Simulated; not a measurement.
# Pd2Ga2La, r2SCAN: a self-consistent calculation at fixed positions

Program: an electronic-structure code (development build), plane waves with its own PAW datasets. The cell is a known structure type with other elements put in, at an estimated volume. It was generated, and needn't be a real material.

## Input

Lengths are in Å, energies in eV and positions fractional. Keys for the starting density, mixing and convergence are left out.

```yaml
crystal:
  lattice:
    - [0.0, 4.344602, 0.0]
    - [4.344602, 0.0, 0.0]
    - [2.172301, 2.172301, -5.02589]
  atoms:
    - { symbol: Pd, position: [0.75, 0.25, 0.5] }
    - { symbol: Pd, position: [0.25, 0.75, 0.5] }
    - { symbol: Ga, position: [0.375, 0.375, 0.25] }
    - { symbol: Ga, position: [0.625, 0.625, 0.75] }
    - { symbol: La, position: [0.0, 0.0, 0.0] }
kpoints:
  mp_grid: { grid: [5, 5, 4], shift: [0.5, 0.5, 0.5] }
magnetization:
  spin_polarized: false
scf:
  occupations: { method: fermi_dirac }
  lower_state_search: "off"
hamiltonian:
  pseudopotentials: { kind: paw }
  xc: r2scan
basis:
  ecutwfc: 500
```

## Result

- Free energy: -27820.9033 eV per cell, -5564.1807 eV per atom (its zero depends on the PAW datasets)
- Energy extrapolated to zero smearing: -27820.8470 eV per cell
- Valence electrons: 73
- k-points at the start of the run: 30
- Spin: not polarised

Electrons near each atom are the smooth valence density's integral over a sphere (radii in Å: Pd 1.40, Ga 1.40, La 1.40). The spheres may overlap, only waves up to 11 Å⁻¹ are summed, and the values aren't ionic charges.

| Atom | Electrons |
|---|---|
| Pd 1 | 17.48 |
| Pd 2 | 17.48 |
| Ga 3 | 12.37 |
| Ga 4 | 12.37 |
| La 5 | 8.18 |

Long-wave Fourier components of the smooth valence density, as its integral over the cell times exp(-iG·r), in electrons:

| h k l | d, Å | Re | Im |
|---|---|---|---|
| 0 0 1 | 5.026 | -23.3 | 0.00 |
| 0 1 0 | 3.988 | -8.84 | 0.00 |
| 0 1 1 | 3.988 | -8.83 | 0.00 |
| 1 0 0 | 3.988 | -8.84 | 0.00 |
| 1 0 1 | 3.988 | -8.83 | 0.00 |
| 1 1 1 | 3.072 | -1.29 | 0.00 |
| 1 -1 0 | 3.072 | -1.29 | 0.00 |
| 0 1 2 | 2.653 | 15.1 | 0.00 |
| 0 1 -1 | 2.653 | 15.1 | 0.00 |
| 1 0 2 | 2.653 | 15.1 | 0.00 |
| 1 0 -1 | 2.653 | 15.1 | 0.00 |
| 1 1 0 | 2.621 | 23.7 | 0.00 |
| 1 1 2 | 2.621 | 23.7 | 0.00 |
| 1 -1 1 | 2.621 | 23.7 | 0.00 |

This state isn't known to be the ground state.
